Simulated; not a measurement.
# SeW2, PBE: a self-consistent calculation at fixed positions

Program: an electronic-structure code (development build), plane waves with its own PAW datasets. The cell is a known structure type with other elements put in, at an estimated volume. It was generated, and needn't be a real material.

## Input

Lengths are in Å, energies in eV and positions fractional. Keys for the starting density, mixing and convergence are left out.

```yaml
crystal:
  lattice:
    - [0.0, 3.523539, 3.523539]
    - [3.523539, 0.0, 3.523539]
    - [3.523539, 3.523539, 0.0]
  atoms:
    - { symbol: Se, position: [0.0, 0.0, 0.0] }
    - { symbol: W, position: [0.25, 0.25, 0.25] }
    - { symbol: W, position: [0.75, 0.75, 0.75] }
kpoints:
  mp_grid: { grid: [5, 5, 5], shift: [0.0, 0.0, 0.0] }
magnetization:
  spin_polarized: false
scf:
  occupations: { method: fermi_dirac }
  lower_state_search: "off"
hamiltonian:
  pseudopotentials: { kind: paw }
  xc: pbe
basis:
  ecutwfc: 420
```

## Result

- Free energy: -26230.0158 eV per cell, -8743.3386 eV per atom (its zero depends on the PAW datasets)
- Energy extrapolated to zero smearing: -26229.8799 eV per cell
- Valence electrons: 44
- k-points at the start of the run: 10
- Spin: not polarised

Electrons near each atom are the smooth valence density's integral over a sphere (radii in Å: Se 1.40, W 1.40). The spheres may overlap, only waves up to 11 Å⁻¹ are summed, and the values aren't ionic charges.

| Atom | Electrons |
|---|---|
| Se 1 | 14.78 |
| W 2 | 11.77 |
| W 3 | 11.77 |

Long-wave Fourier components of the smooth valence density, as its integral over the cell times exp(-iG·r), in electrons:

| h k l | d, Å | Re | Im |
|---|---|---|---|
| 0 0 1 | 4.069 | 12.6 | 0.00 |
| 0 1 0 | 4.069 | 12.6 | 0.00 |
| 1 0 0 | 4.069 | 12.6 | 0.00 |
| 1 1 1 | 4.069 | 12.6 | 0.00 |
| 0 1 1 | 3.523 | -5.05 | 0.00 |
| 1 0 1 | 3.523 | -5.05 | 0.00 |
| 1 1 0 | 3.523 | -5.05 | 0.00 |
| 0 1 -1 | 2.491 | 20.8 | 0.00 |
| 1 0 -1 | 2.491 | 20.8 | 0.00 |
| 1 1 2 | 2.491 | 20.8 | 0.00 |
| 1 2 1 | 2.491 | 20.8 | 0.00 |
| 1 -1 0 | 2.491 | 20.8 | 0.00 |
| 2 1 1 | 2.491 | 20.8 | 0.00 |
| 0 1 2 | 2.125 | 8.14 | 0.00 |

This state isn't known to be the ground state.
